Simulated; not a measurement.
# O4Os2, a composed functional: a self-consistent calculation at fixed positions

Program: an electronic-structure code (development build), plane waves with its own PAW datasets. The cell is a known structure type with other elements put in, then strained and with its atoms displaced. It was generated, and needn't be a real material.

## Input

Lengths are in Å, energies in eV and positions fractional. Keys for the starting density, mixing and convergence are left out.

```yaml
crystal:
  lattice:
    - [4.374413, 0.001483, -0.001453]
    - [0.001669, 4.918148, 0.006229]
    - [-0.000785, 0.002992, 2.362156]
  atoms:
    - { symbol: O, position: [0.176119, 0.368034, 0.008815] }
    - { symbol: O, position: [0.797643, 0.648354, 0.016903] }
    - { symbol: O, position: [0.660798, 0.13455, 0.484535] }
    - { symbol: O, position: [0.326586, 0.867351, 0.493728] }
    - { symbol: Os, position: [0.994754, 0.997233, 0.011373] }
    - { symbol: Os, position: [0.511491, 0.498626, 0.49804] }
kpoints:
  mp_grid: { grid: [3, 3, 5], shift: [0, 0, 0] }
magnetization:
  spin_polarized: false
scf:
  occupations: { method: fermi_dirac }
hamiltonian:
  pseudopotentials: { kind: paw }
  xc:
    exchange: pbe
    correlation: pbe
    exx: { coeff: 0.357, omega: 0.203 }
basis:
  ecutwfc: 420
```

## Result

The hybrid ran on the mesh above. Its free energy and density were then corrected to a 4×4×7 mesh, by adding the change that a PBE run showed between the two meshes.

- Free energy: -25031.5971 eV per cell, -4171.9328 eV per atom (its zero depends on the PAW datasets)
- Valence electrons: 56
- k-points at the start of the run: 23
- Spin: not polarised

Electrons near each atom are the smooth valence density's integral over a sphere (radii in Å: O 0.95, Os 1.40). The spheres may overlap, only waves up to 11 Å⁻¹ are summed, and the values aren't ionic charges.

| Atom | Electrons |
|---|---|
| O 1 | 5.88 |
| O 2 | 6.03 |
| O 3 | 5.91 |
| O 4 | 5.89 |
| Os 5 | 16.10 |
| Os 6 | 16.44 |

Long-wave Fourier components of the smooth valence density, as its integral over the cell times exp(-iG·r), in electrons:

| h k l | d, Å | Re | Im |
|---|---|---|---|
| 0 1 0 | 4.918 | 0.34 | 0.39 |
| 1 0 0 | 4.374 | -1.24 | 1.32 |
| 1 1 0 | 3.270 | 13.4 | -0.29 |
| 1 -1 0 | 3.268 | 14.7 | -0.43 |
| 0 2 0 | 2.459 | 12.1 | 0.56 |
| 0 0 1 | 2.362 | 0.02 | -1.65 |
| 2 0 0 | 2.187 | 3.88 | -1.59 |
| 1 2 0 | 2.144 | 11.5 | 0.79 |
| 1 -2 0 | 2.143 | -11.6 | -0.98 |
| 0 1 1 | 2.131 | 2.74 | 0.07 |
| 0 1 -1 | 2.127 | 2.71 | 0.67 |
| 1 0 -1 | 2.079 | 15.9 | 0.38 |
| 1 0 1 | 2.078 | 16.6 | -0.17 |
| 2 1 0 | 1.999 | -6.35 | 0.70 |

This state isn't known to be the ground state.
